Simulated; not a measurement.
# Na3SO4As, a composed functional: a self-consistent calculation at fixed positions

Program: an electronic-structure code (development build), plane waves with its own PAW datasets. The cell is a known structure type with other elements put in, at an estimated volume. It was generated, and needn't be a real material.

## Input

Lengths are in Å, energies in eV and positions fractional. Keys for the starting density, mixing and convergence are left out.

```yaml
crystal:
  lattice:
    - [4.964337, 0.0, 0.0]
    - [-0.155937, 4.961888, 0.0]
    - [-0.155937, -0.160916, 4.959276]
  atoms:
    - { symbol: Na, position: [0.5, 0.5, 0.0] }
    - { symbol: Na, position: [0.0, 0.5, 0.5] }
    - { symbol: Na, position: [0.5, 0.0, 0.5] }
    - { symbol: S, position: [0.496, 0.496, 0.496] }
    - { symbol: O, position: [0.315, 0.315, 0.315] }
    - { symbol: O, position: [0.671, 0.671, 0.325] }
    - { symbol: O, position: [0.325, 0.671, 0.671] }
    - { symbol: O, position: [0.671, 0.325, 0.671] }
    - { symbol: As, position: [0.0, 0.0, 0.0] }
kpoints:
  mp_grid: { grid: [4, 4, 4], shift: [0.5, 0.5, 0.5] }
magnetization:
  spin_polarized: false
scf:
  occupations: { method: fermi_dirac }
  lower_state_search: "off"
hamiltonian:
  pseudopotentials: { kind: paw }
  xc: { exchange: { b88: 0.83, rpbe: 0.17 }, correlation: lda }
basis:
  ecutwfc: 420
```

## Result

- Free energy: -12626.5712 eV per cell, -1402.9524 eV per atom (its zero depends on the PAW datasets)
- Energy extrapolated to zero smearing: -12626.4506 eV per cell
- Valence electrons: 72
- k-points at the start of the run: 10
- Spin: not polarised

Electrons near each atom are the smooth valence density's integral over a sphere (radii in Å: Na 1.40, S 1.32, O 0.95, As 1.40). The spheres may overlap, only waves up to 11 Å⁻¹ are summed, and the values aren't ionic charges.

| Atom | Electrons |
|---|---|
| Na 1 | 9.20 |
| Na 2 | 9.20 |
| Na 3 | 9.20 |
| S 4 | 9.85 |
| O 5 | 6.00 |
| O 6 | 6.01 |
| O 7 | 6.01 |
| O 8 | 6.01 |
| As 9 | 13.79 |

Long-wave Fourier components of the smooth valence density, as its integral over the cell times exp(-iG·r), in electrons:

| h k l | d, Å | Re | Im |
|---|---|---|---|
| 0 1 0 | 4.959 | -8.84 | -0.37 |
| 0 0 1 | 4.959 | -8.84 | -0.37 |
| 1 0 0 | 4.959 | -8.84 | -0.37 |
| 0 1 -1 | 3.565 | 11.2 | 0.00 |
| 1 0 -1 | 3.565 | 11.2 | 0.00 |
| 1 -1 0 | 3.565 | 11.2 | 0.00 |
| 0 1 1 | 3.451 | 10.6 | -0.14 |
| 1 1 0 | 3.451 | 10.6 | -0.14 |
| 1 0 1 | 3.451 | 10.6 | -0.14 |
| 1 1 -1 | 2.895 | 26.0 | -12.4 |
| 1 -1 1 | 2.895 | 26.0 | -12.4 |
| 1 -1 -1 | 2.895 | 26.0 | 12.4 |
| 1 1 1 | 2.775 | 24.6 | 12.5 |
| 0 2 0 | 2.480 | 19.5 | -0.45 |

This state isn't known to be the ground state.
